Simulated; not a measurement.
# O7SrV2Li2, LDA: a self-consistent calculation at fixed positions

Program: an electronic-structure code (development build), plane waves with its own PAW datasets. The cell is a known structure type with other elements put in, then strained and with its atoms displaced. It was generated, and needn't be a real material.

## Input

Lengths are in Å, energies in eV and positions fractional. Keys for the starting density, mixing and convergence are left out.

```yaml
crystal:
  lattice:
    - [-2.74016, 2.736566, -0.073154]
    - [2.926685, -0.04895, 8.876387]
    - [2.837044, 2.833321, 0.012618]
  atoms:
    - { symbol: O, position: [0.295668, 0.568838, 0.71305] }
    - { symbol: O, position: [0.719248, 0.425826, 0.279253] }
    - { symbol: Sr, position: [0.992554, 0.998909, 0.996505] }
    - { symbol: O, position: [0.503013, 0.001816, 0.49924] }
    - { symbol: V, position: [0.383183, 0.769796, 0.611986] }
    - { symbol: V, position: [0.615339, 0.232128, 0.387097] }
    - { symbol: Li, position: [0.239544, 0.497754, 0.245641] }
    - { symbol: Li, position: [0.749252, 0.499281, 0.757861] }
    - { symbol: O, position: [0.122698, 0.216793, 0.393713] }
    - { symbol: O, position: [0.392778, 0.784483, 0.105433] }
    - { symbol: O, position: [0.899467, 0.784898, 0.610411] }
    - { symbol: O, position: [0.600988, 0.219476, 0.885255] }
kpoints:
  mp_grid: { grid: [5, 2, 5], shift: [0.0, 0.5, 0.5] }
magnetization:
  spin_polarized: false
scf:
  occupations: { method: fermi_dirac }
  lower_state_search: "off"
hamiltonian:
  pseudopotentials: { kind: paw }
  xc: lda
total_charge: -2
basis:
  ecutwfc: 420
```

## Result

- Free energy: -13450.7035 eV per cell, -1120.8920 eV per atom (its zero depends on the PAW datasets)
- Energy extrapolated to zero smearing: -13450.6027 eV per cell
- Valence electrons: 86
- k-points at the start of the run: 25
- Spin: not polarised

Electrons near each atom are the smooth valence density's integral over a sphere (radii in Å: O 0.95, Sr 1.40, V 1.40, Li 1.40). The spheres may overlap, only waves up to 11 Å⁻¹ are summed, and the values aren't ionic charges.

| Atom | Electrons |
|---|---|
| O 1 | 5.75 |
| O 2 | 5.79 |
| Sr 3 | 8.13 |
| O 4 | 5.69 |
| V 5 | 13.50 |
| V 6 | 13.75 |
| Li 7 | 3.33 |
| Li 8 | 3.32 |
| O 9 | 5.71 |
| O 10 | 5.67 |
| O 11 | 5.71 |
| O 12 | 5.67 |

Long-wave Fourier components of the smooth valence density, as its integral over the cell times exp(-iG·r), in electrons:

| h k l | d, Å | Re | Im |
|---|---|---|---|
| 0 1 0 | 8.829 | 6.46 | -0.29 |
| 0 2 0 | 4.414 | -16.2 | 0.86 |
| 0 1 1 | 3.915 | -15.8 | 0.41 |
| 0 0 1 | 3.905 | -15.7 | 0.38 |
| 1 -1 0 | 3.811 | -15.3 | -0.49 |
| 1 0 0 | 3.751 | -15.9 | -0.30 |
| 0 2 1 | 3.324 | 16.9 | 0.42 |
| 0 1 -1 | 3.304 | 15.6 | 0.10 |
| 1 -2 0 | 3.291 | 16.8 | 0.29 |
| 1 1 0 | 3.179 | 15.6 | 0.57 |
| 0 3 0 | 2.943 | -12.7 | 0.12 |
| 1 -1 -1 | 2.786 | 12.0 | -0.32 |
| 1 0 1 | 2.783 | 12.0 | 0.36 |
| 1 -2 -1 | 2.682 | 2.23 | 1.02 |

This state isn't known to be the ground state.
